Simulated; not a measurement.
# V4Ge2Zr, PBE: a self-consistent calculation at fixed positions

Program: an electronic-structure code (development build), plane waves with its own PAW datasets. The cell is a known structure type with other elements put in, at an estimated volume. It was generated, and needn't be a real material.

## Input

Lengths are in Å, energies in eV and positions fractional. Keys for the starting density, mixing and convergence are left out.

```yaml
crystal:
  lattice:
    - [4.901124, 0.0, 0.0]
    - [-2.450562, 4.244499, 0.0]
    - [-2.450562, 1.414833, 6.291728]
  atoms:
    - { symbol: V, position: [0.787, 0.213, 0.361] }
    - { symbol: V, position: [0.213, 0.787, 0.639] }
    - { symbol: V, position: [0.927, 0.073, 0.781] }
    - { symbol: V, position: [0.073, 0.927, 0.219] }
    - { symbol: Ge, position: [0.635, 0.365, 0.905] }
    - { symbol: Ge, position: [0.365, 0.635, 0.095] }
    - { symbol: Zr, position: [0.5, 0.5, 0.5] }
kpoints:
  mp_grid: { grid: [4, 4, 3], shift: [0.0, 0.0, 0.0] }
magnetization:
  spin_polarized: false
scf:
  occupations: { method: fermi_dirac, width: 0.0153 }
  lower_state_search: "off"
hamiltonian:
  pseudopotentials: { kind: paw }
  xc: pbe
basis:
  ecutwfc: 420
```

## Result

- Free energy: -24421.3541 eV per cell, -3488.7649 eV per atom (its zero depends on the PAW datasets)
- Energy extrapolated to zero smearing: -24421.3515 eV per cell
- Valence electrons: 92
- k-points at the start of the run: 17
- Spin: not polarised

Electrons near each atom are the smooth valence density's integral over a sphere (radii in Å: V 1.40, Ge 1.40, Zr 1.40). The spheres may overlap, only waves up to 11 Å⁻¹ are summed, and the values aren't ionic charges.

| Atom | Electrons |
|---|---|
| V 1 | 11.92 |
| V 2 | 11.92 |
| V 3 | 11.88 |
| V 4 | 11.88 |
| Ge 5 | 12.86 |
| Ge 6 | 12.86 |
| Zr 7 | 10.19 |

Long-wave Fourier components of the smooth valence density, as its integral over the cell times exp(-iG·r), in electrons:

| h k l | d, Å | Re | Im |
|---|---|---|---|
| 0 0 1 | 6.292 | 0.44 | 0.00 |
| 0 1 0 | 4.141 | -0.24 | 0.00 |
| 1 0 0 | 4.141 | -0.24 | 0.00 |
| 1 -1 -1 | 4.141 | -0.24 | 0.00 |
| 0 1 1 | 3.871 | -0.71 | 0.00 |
| 1 0 -1 | 3.871 | -0.71 | 0.00 |
| 1 -1 0 | 3.871 | -0.71 | 0.00 |
| 0 1 -1 | 3.156 | -7.34 | 0.00 |
| 1 0 1 | 3.156 | -7.34 | 0.00 |
| 1 -1 -2 | 3.156 | -7.35 | 0.00 |
| 0 0 2 | 3.146 | -5.27 | 0.00 |
| 0 1 2 | 2.821 | 7.01 | 0.00 |
| 1 0 -2 | 2.821 | 7.01 | 0.00 |
| 1 -1 1 | 2.821 | 7.01 | 0.00 |

This state isn't known to be the ground state.
